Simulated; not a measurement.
# B6Pb3Lu2, PBE: a self-consistent calculation at fixed positions

Program: an electronic-structure code (development build), plane waves with its own PAW datasets. The cell is a known structure type with other elements put in, then strained and with its atoms displaced. It was generated, and needn't be a real material.

## Input

Lengths are in Å, energies in eV and positions fractional. Keys for the starting density, mixing and convergence are left out.

```yaml
crystal:
  lattice:
    - [4.203798, 4.785996, -0.072591]
    - [4.271038, -4.845479, 0.121885]
    - [-0.022218, 0.077542, -3.846335]
  atoms:
    - { symbol: B, position: [0.364235, 0.094193, 0.468519] }
    - { symbol: B, position: [0.647584, 0.927546, 0.515056] }
    - { symbol: B, position: [0.110513, 0.385736, 0.554829] }
    - { symbol: B, position: [0.940541, 0.637114, 0.4506] }
    - { symbol: Pb, position: [0.968142, 0.000738, 0.502967] }
    - { symbol: B, position: [0.37875, 0.377142, 0.496324] }
    - { symbol: B, position: [0.639493, 0.623055, 0.440386] }
    - { symbol: Pb, position: [0.194244, 0.233049, 0.007858] }
    - { symbol: Pb, position: [0.759745, 0.769597, 0.989273] }
    - { symbol: Lu, position: [0.271774, 0.732264, 0.982123] }
    - { symbol: Lu, position: [0.751504, 0.292227, 0.978779] }
kpoints:
  mp_grid: { grid: [3, 3, 5], shift: [0.5, 0.5, 0.5] }
magnetization:
  spin_polarized: false
scf:
  occupations: { method: fermi_dirac }
  lower_state_search: "off"
hamiltonian:
  pseudopotentials: { kind: paw }
  xc: pbe
basis:
  ecutwfc: 420
```

## Result

- Free energy: -66103.6503 eV per cell, -6009.4228 eV per atom (its zero depends on the PAW datasets)
- Energy extrapolated to zero smearing: -66103.5987 eV per cell
- Valence electrons: 110
- k-points at the start of the run: 23
- Spin: not polarised

Electrons near each atom are the smooth valence density's integral over a sphere (radii in Å: B 1.15, Pb 1.40, Lu 1.40). The spheres may overlap, only waves up to 11 Å⁻¹ are summed, and the values aren't ionic charges.

| Atom | Electrons |
|---|---|
| B 1 | 2.73 |
| B 2 | 3.01 |
| B 3 | 3.05 |
| B 4 | 2.82 |
| Pb 5 | 12.82 |
| B 6 | 2.99 |
| B 7 | 2.96 |
| Pb 8 | 12.71 |
| Pb 9 | 12.79 |
| Lu 10 | 22.80 |
| Lu 11 | 22.87 |

Long-wave Fourier components of the smooth valence density, as its integral over the cell times exp(-iG·r), in electrons:

| h k l | d, Å | Re | Im |
|---|---|---|---|
| 0 1 0 | 6.404 | 3.40 | 0.52 |
| 1 0 0 | 6.317 | 11.3 | 2.87 |
| 1 -1 0 | 4.812 | -6.75 | 5.06 |
| 1 1 0 | 4.237 | 22.8 | -5.29 |
| 0 0 1 | 3.844 | 36.7 | 4.25 |
| 0 1 -1 | 3.348 | -11.8 | 1.11 |
| 1 0 1 | 3.310 | -6.28 | -0.47 |
| 1 0 -1 | 3.258 | -4.64 | -0.99 |
| 0 1 1 | 3.246 | -11.0 | 0.20 |
| 0 2 0 | 3.202 | -38.6 | 5.07 |
| 2 0 0 | 3.159 | -40.6 | 3.63 |
| 1 -1 1 | 3.064 | -28.8 | -3.59 |
| 1 -2 0 | 3.014 | 19.6 | 3.05 |
| 2 -1 0 | 2.987 | 18.6 | 3.53 |

This state isn't known to be the ground state.
